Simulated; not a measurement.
# Mn4Pd4Si4Sn, a composed functional: a self-consistent calculation at fixed positions

Program: an electronic-structure code (development build), plane waves with its own PAW datasets. The cell is a crystal's, with a point defect. It was generated, and needn't be a real material.

## Input

Lengths are in Å, energies in eV and positions fractional. Keys for the starting density, mixing and convergence are left out.

```yaml
crystal:
  lattice:
    - [-6.135907, -0.038687, 0.045795]
    - [-0.045795, -0.06626, 6.014714]
    - [3.083743, 6.127735, 2.9182]
  atoms:
    - { symbol: Mn, position: [0.712512, 0.315188, 0.45827] }
    - { symbol: Mn, position: [0.253706, 0.790929, 0.482719] }
    - { symbol: Mn, position: [0.016291, 0.457924, 0.009209] }
    - { symbol: Mn, position: [0.484829, 0.987353, 0.025302] }
    - { symbol: Pd, position: [0.86617, 0.1172, 0.287739] }
    - { symbol: Pd, position: [0.405615, 0.622452, 0.270957] }
    - { symbol: Pd, position: [0.650703, 0.875984, 0.762145] }
    - { symbol: Pd, position: [0.083515, 0.365116, 0.699923] }
    - { symbol: Si, position: [0.00455, 0.028564, 0.001396] }
    - { symbol: Si, position: [0.499766, 0.489927, 0.020936] }
    - { symbol: Si, position: [0.692113, 0.79122, 0.422854] }
    - { symbol: Si, position: [0.237818, 0.254623, 0.457052] }
    - { symbol: Sn, position: [0.070068, 0.854252, 0.733197] }
kpoints:
  mp_grid: { grid: [4, 4, 3], shift: [0.5, 0.5, 0.5] }
magnetization:
  spin_polarized: false
scf:
  occupations: { method: fermi_dirac }
  lower_state_search: "off"
hamiltonian:
  pseudopotentials: { kind: paw }
  xc: { exchange: r2scan, correlation: pbesol }
basis:
  ecutwfc: 500
```

## Result

- Free energy: -52208.7689 eV per cell, -4016.0591 eV per atom (its zero depends on the PAW datasets)
- Energy extrapolated to zero smearing: -52208.4460 eV per cell
- Valence electrons: 162
- k-points at the start of the run: 24
- Spin: not polarised

Electrons near each atom are the smooth valence density's integral over a sphere (radii in Å: Mn 1.40, Pd 1.40, Si 1.40, Sn 1.40). The spheres may overlap, only waves up to 11 Å⁻¹ are summed, and the values aren't ionic charges.

| Atom | Electrons |
|---|---|
| Mn 1 | 14.81 |
| Mn 2 | 14.27 |
| Mn 3 | 14.24 |
| Mn 4 | 14.30 |
| Pd 5 | 17.69 |
| Pd 6 | 17.89 |
| Pd 7 | 17.32 |
| Pd 8 | 17.40 |
| Si 9 | 3.17 |
| Si 10 | 3.12 |
| Si 11 | 3.76 |
| Si 12 | 3.23 |
| Sn 13 | 12.47 |

Long-wave Fourier components of the smooth valence density, as its integral over the cell times exp(-iG·r), in electrons:

| h k l | d, Å | Re | Im |
|---|---|---|---|
| 0 0 1 | 6.140 | -10.1 | 1.18 |
| 1 0 -1 | 5.516 | -7.05 | -19.0 |
| 1 0 0 | 5.461 | 8.11 | -0.36 |
| 0 1 0 | 5.447 | 7.27 | 6.28 |
| 0 1 1 | 5.355 | -6.07 | 8.47 |
| 1 1 0 | 4.327 | 9.44 | -8.83 |
| 1 -1 -1 | 4.263 | -10.1 | 2.05 |
| 1 1 -1 | 3.578 | -36.1 | 45.0 |
| 1 -1 0 | 3.513 | -32.2 | 37.9 |
| 1 1 1 | 3.497 | -45.5 | -39.9 |
| 1 -1 -2 | 3.491 | -37.1 | -43.0 |
| 1 0 -2 | 3.425 | 3.54 | 0.14 |
| 0 1 -1 | 3.418 | 10.9 | -5.34 |
| 1 0 1 | 3.386 | 1.24 | 16.0 |

This state isn't known to be the ground state.
